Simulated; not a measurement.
# CdF2, RPBE +U: a self-consistent calculation at fixed positions

Program: an electronic-structure code (development build), plane waves with its own PAW datasets. The cell is strained, with displaced atoms. It was generated, and needn't be a real material.

## Input

Lengths are in Å, energies in eV and positions fractional. Keys for the starting density, mixing and convergence are left out.

```yaml
crystal:
  lattice:
    - [-0.035318, 2.816841, 2.837192]
    - [2.646935, 0.075714, 2.72616]
    - [2.677501, 2.736374, 0.045148]
  atoms:
    - { symbol: Cd, position: [0.962692, 0.975834, 0.997948] }
    - { symbol: F, position: [0.245198, 0.244578, 0.264332] }
    - { symbol: F, position: [0.752308, 0.72936, 0.795516] }
kpoints:
  mp_grid: { grid: [6, 6, 6], shift: [0.5, 0.5, 0.5] }
magnetization:
  spin_polarized: false
scf:
  occupations: { method: fermi_dirac, width: 0.0836 }
  lower_state_search: "off"
hamiltonian:
  pseudopotentials: { kind: paw }
  xc: rpbe
  hubbard:
    projectors: all-electron-ortho-atomic
    sites: [{ species: Cd, l: d, u_eff: 9.1 }]
basis:
  ecutwfc: 420
```

## Result

- Free energy: -9884.2508 eV per cell, -3294.7503 eV per atom (its zero depends on the PAW datasets)
- Energy extrapolated to zero smearing: -9884.2508 eV per cell
- Valence electrons: 34
- k-points at the start of the run: 108
- Spin: not polarised

Electrons near each atom are the smooth valence density's integral over a sphere (radii in Å: Cd 1.40, F 0.96). The spheres may overlap, only waves up to 11 Å⁻¹ are summed, and the values aren't ionic charges.

| Atom | Electrons |
|---|---|
| Cd 1 | 18.58 |
| F 2 | 6.71 |
| F 3 | 6.73 |

Eigenvalues of the Hubbard occupation matrices (for one spin):

- Cd 1 4d: 1.00 1.00 1.00 1.00 1.00

Long-wave Fourier components of the smooth valence density, as its integral over the cell times exp(-iG·r), in electrons:

| h k l | d, Å | Re | Im |
|---|---|---|---|
| 1 0 0 | 3.232 | 14.0 | 3.26 |
| 1 1 1 | 3.177 | 12.0 | 5.48 |
| 0 0 1 | 3.111 | 14.8 | -0.04 |
| 0 1 0 | 3.064 | 13.0 | 2.02 |
| 1 1 0 | 2.755 | 1.28 | 3.85 |
| 1 0 1 | 2.735 | 2.02 | 4.97 |
| 0 1 1 | 2.679 | 2.02 | 3.14 |
| 2 1 1 | 1.999 | 15.5 | 4.84 |
| 1 0 -1 | 1.944 | 16.4 | 3.49 |
| 1 -1 0 | 1.915 | 16.4 | 0.18 |
| 1 1 2 | 1.913 | 15.3 | 1.45 |
| 1 2 1 | 1.898 | 15.0 | 4.48 |
| 0 1 -1 | 1.888 | 15.7 | 3.17 |
| 2 1 0 | 1.694 | 6.06 | 4.31 |

This state isn't known to be the ground state.
